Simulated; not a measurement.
# Na4Ag2As2, r2SCAN: a self-consistent calculation at fixed positions

Program: an electronic-structure code (development build), plane waves with its own PAW datasets. The cell matches entry 7209310 of the Crystallography Open Database, at 1.014 times its volume per atom.

## Input

Lengths are in Å, energies in eV and positions fractional. Keys for the starting density, mixing and convergence are left out.

```yaml
crystal:
  lattice:
    - [4.415143, 3.696866, 0.0]
    - [4.415143, -3.696866, 0.0]
    - [0.0, 0.0, -5.61562]
  atoms:
    - { symbol: Na, position: [0.683, 0.963, 0.722] }
    - { symbol: Na, position: [0.317, 0.037, 0.222] }
    - { symbol: Na, position: [0.963, 0.683, 0.278] }
    - { symbol: Na, position: [0.037, 0.317, 0.778] }
    - { symbol: Ag, position: [0.5052, 0.5052, 0.0] }
    - { symbol: Ag, position: [0.4948, 0.4948, 0.5] }
    - { symbol: As, position: [0.2158, 0.7842, 0.75] }
    - { symbol: As, position: [0.7842, 0.2158, 0.25] }
kpoints:
  mp_grid: { grid: [3, 3, 3], shift: [0.5, 0.5, 0.5] }
magnetization:
  spin_polarized: false
scf:
  occupations: { method: fermi_dirac }
  lower_state_search: "off"
hamiltonian:
  pseudopotentials: { kind: paw }
  xc: r2scan
basis:
  ecutwfc: 500
```

## Result

- Free energy: -30895.2879 eV per cell, -3861.9110 eV per atom (its zero depends on the PAW datasets)
- Energy extrapolated to zero smearing: -30895.2879 eV per cell
- Valence electrons: 104
- k-points at the start of the run: 8
- Spin: not polarised

Electrons near each atom are the smooth valence density's integral over a sphere (radii in Å: Na 1.40, Ag 1.40, As 1.40). The spheres may overlap, only waves up to 11 Å⁻¹ are summed, and the values aren't ionic charges.

| Atom | Electrons |
|---|---|
| Na 1 | 8.25 |
| Na 2 | 8.25 |
| Na 3 | 8.25 |
| Na 4 | 8.25 |
| Ag 5 | 18.18 |
| Ag 6 | 18.18 |
| As 7 | 14.11 |
| As 8 | 14.11 |

Long-wave Fourier components of the smooth valence density, as the integral over the cell of the density times exp(-iG·r), in electrons:

| h k l | d, Å | Re | Im |
|---|---|---|---|
| 0 1 0 | 5.669 | -18.8 | 0.00 |
| 1 0 0 | 5.669 | -18.8 | 0.00 |
| 1 1 0 | 4.415 | 37.5 | 0.00 |
| 0 1 1 | 3.990 | -13.4 | -1.95 |
| 0 1 -1 | 3.990 | 13.4 | -1.95 |
| 1 0 1 | 3.990 | 13.4 | -1.95 |
| 1 0 -1 | 3.990 | -13.4 | -1.95 |
| 1 -1 0 | 3.697 | 2.41 | 0.00 |
| 1 1 1 | 3.471 | 0.00 | -5.71 |
| 1 1 -1 | 3.471 | 0.00 | -5.71 |
| 1 -1 1 | 3.088 | -17.3 | 0.00 |
| 1 -1 -1 | 3.088 | 17.3 | 0.00 |
| 0 2 0 | 2.834 | 9.62 | 0.00 |
| 2 0 0 | 2.834 | 9.62 | 0.00 |

This state isn't known to be the ground state.
